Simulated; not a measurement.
# F4Cs2Ag, PBE: a self-consistent calculation at fixed positions

Program: an electronic-structure code (development build), plane waves with its own PAW datasets. The cell matches entry 1509284 of the Crystallography Open Database, at 0.984 times its volume per atom.

## Input

Lengths are in Å, energies in eV and positions fractional. Keys for the starting density, mixing and convergence are left out.

```yaml
crystal:
  lattice:
    - [0.0, 4.55707, 0.0]
    - [4.55707, 0.0, 0.0]
    - [2.278535, 2.278535, -7.058932]
  atoms:
    - { symbol: F, position: [0.15, 0.15, 0.7] }
    - { symbol: F, position: [0.85, 0.85, 0.3] }
    - { symbol: Cs, position: [0.36, 0.36, 0.28] }
    - { symbol: Cs, position: [0.64, 0.64, 0.72] }
    - { symbol: F, position: [0.5, 0.0, 0.0] }
    - { symbol: F, position: [0.0, 0.5, 0.0] }
    - { symbol: Ag, position: [0.0, 0.0, 0.0] }
kpoints:
  mp_grid: { grid: [4, 4, 3], shift: [0.5, 0.5, 0.0] }
magnetization:
  spin_polarized: false
scf:
  occupations: { method: fermi_dirac }
  lower_state_search: "off"
hamiltonian:
  pseudopotentials: { kind: paw }
  xc: pbe
basis:
  ecutwfc: 420
```

## Result

- Free energy: -22169.0049 eV per cell, -3167.0007 eV per atom (its zero depends on the PAW datasets)
- Energy extrapolated to zero smearing: -22168.9375 eV per cell
- Valence electrons: 65
- k-points at the start of the run: 16
- Spin: not polarised

Electrons near each atom are the smooth valence density's integral over a sphere (radii in Å: F 0.96, Cs 1.40, Ag 1.40). The spheres may overlap, only waves up to 11 Å⁻¹ are summed, and the values aren't ionic charges.

| Atom | Electrons |
|---|---|
| F 1 | 6.66 |
| F 2 | 6.66 |
| Cs 3 | 6.70 |
| Cs 4 | 6.70 |
| F 5 | 6.66 |
| F 6 | 6.66 |
| Ag 7 | 17.94 |

Long-wave Fourier components of the smooth valence density, as its integral over the cell times exp(-iG·r), in electrons:

| h k l | d, Å | Re | Im |
|---|---|---|---|
| 0 0 1 | 7.059 | 24.1 | 0.00 |
| 0 1 0 | 4.337 | 16.2 | 0.00 |
| 0 1 1 | 4.337 | 16.2 | 0.00 |
| 1 0 0 | 4.337 | 16.2 | 0.00 |
| 1 0 1 | 4.337 | 16.2 | 0.00 |
| 0 0 2 | 3.530 | 8.63 | 0.00 |
| 0 1 2 | 3.274 | 8.49 | 0.00 |
| 0 1 -1 | 3.274 | 8.49 | 0.00 |
| 1 0 2 | 3.274 | 8.49 | 0.00 |
| 1 0 -1 | 3.274 | 8.49 | 0.00 |
| 1 1 1 | 3.222 | 20.1 | 0.00 |
| 1 -1 0 | 3.222 | 20.1 | 0.00 |
| 1 1 0 | 2.931 | -3.05 | 0.00 |
| 1 1 2 | 2.931 | -3.05 | 0.00 |

This state isn't known to be the ground state.
